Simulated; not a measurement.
# K2Sb2Hf2, a composed functional: a self-consistent calculation at fixed positions

Program: an electronic-structure code (development build), plane waves with its own PAW datasets. The cell is a known structure type with other elements put in, then strained and with its atoms displaced. It was generated, and needn't be a real material.

## Input

Lengths are in Å, energies in eV and positions fractional. Keys for the starting density, mixing and convergence are left out.

```yaml
crystal:
  lattice:
    - [4.627734, 0.016562, -0.09194]
    - [0.016562, 4.891201, -0.154665]
    - [-0.161297, -0.27134, 8.262474]
  atoms:
    - { symbol: K, position: [0.987787, 0.515395, 0.653615] }
    - { symbol: K, position: [0.493592, 0.013264, 0.34431] }
    - { symbol: Sb, position: [0.9999, 0.498059, 0.192605] }
    - { symbol: Sb, position: [0.500664, 0.007419, 0.80625] }
    - { symbol: Hf, position: [0.990623, 0.995575, 0.000331] }
    - { symbol: Hf, position: [0.495344, 0.496251, 0.997513] }
kpoints:
  mp_grid: { grid: [2, 2, 1], shift: [0, 0, 0] }
magnetization:
  spin_polarized: false
scf:
  occupations: { method: gaussian, width: 0.0161 }
hamiltonian:
  pseudopotentials: { kind: paw }
  xc:
    exchange: hjs_pbesol
    correlation: pbesol
    exx: { coeff: 0.329, omega: 0.237 }
basis:
  ecutwfc: 420
```

## Result

The hybrid ran on the mesh above. Its free energy and density were then corrected to a 4×4×3 mesh, by adding the change that a PBEsol run showed between the two meshes.

- Free energy: -47215.4933 eV per cell, -7869.2489 eV per atom (its zero depends on the PAW datasets)
- Valence electrons: 100
- k-points at the start of the run: 4
- Spin: not polarised

Electrons near each atom are the smooth valence density's integral over a sphere (radii in Å: K 1.40, Sb 1.40, Hf 1.40). The spheres may overlap, only waves up to 11 Å⁻¹ are summed, and the values aren't ionic charges.

| Atom | Electrons |
|---|---|
| K 1 | 7.86 |
| K 2 | 7.86 |
| Sb 3 | 13.35 |
| Sb 4 | 13.36 |
| Hf 5 | 23.92 |
| Hf 6 | 23.92 |

Long-wave Fourier components of the smooth valence density, as its integral over the cell times exp(-iG·r), in electrons:

| h k l | d, Å | Re | Im |
|---|---|---|---|
| 0 0 1 | 8.245 | 49.5 | 0.31 |
| 0 1 0 | 4.883 | 0.00 | -0.51 |
| 1 0 0 | 4.625 | -0.04 | 0.92 |
| 0 1 -1 | 4.325 | 0.58 | -10.6 |
| 0 0 2 | 4.122 | 19.5 | 0.38 |
| 1 0 -1 | 4.103 | 0.62 | 11.2 |
| 0 1 1 | 4.088 | -0.59 | 9.79 |
| 1 0 1 | 3.968 | -0.63 | -9.99 |
| 1 1 0 | 3.366 | 6.31 | 3.31 |
| 1 -1 0 | 3.350 | 6.53 | -1.25 |
| 0 1 -2 | 3.255 | -1.34 | -21.3 |
| 1 1 -1 | 3.199 | 35.9 | 2.19 |
| 1 0 -2 | 3.139 | -0.36 | 22.8 |
| 1 -1 1 | 3.120 | 35.5 | 1.72 |

This state isn't known to be the ground state.
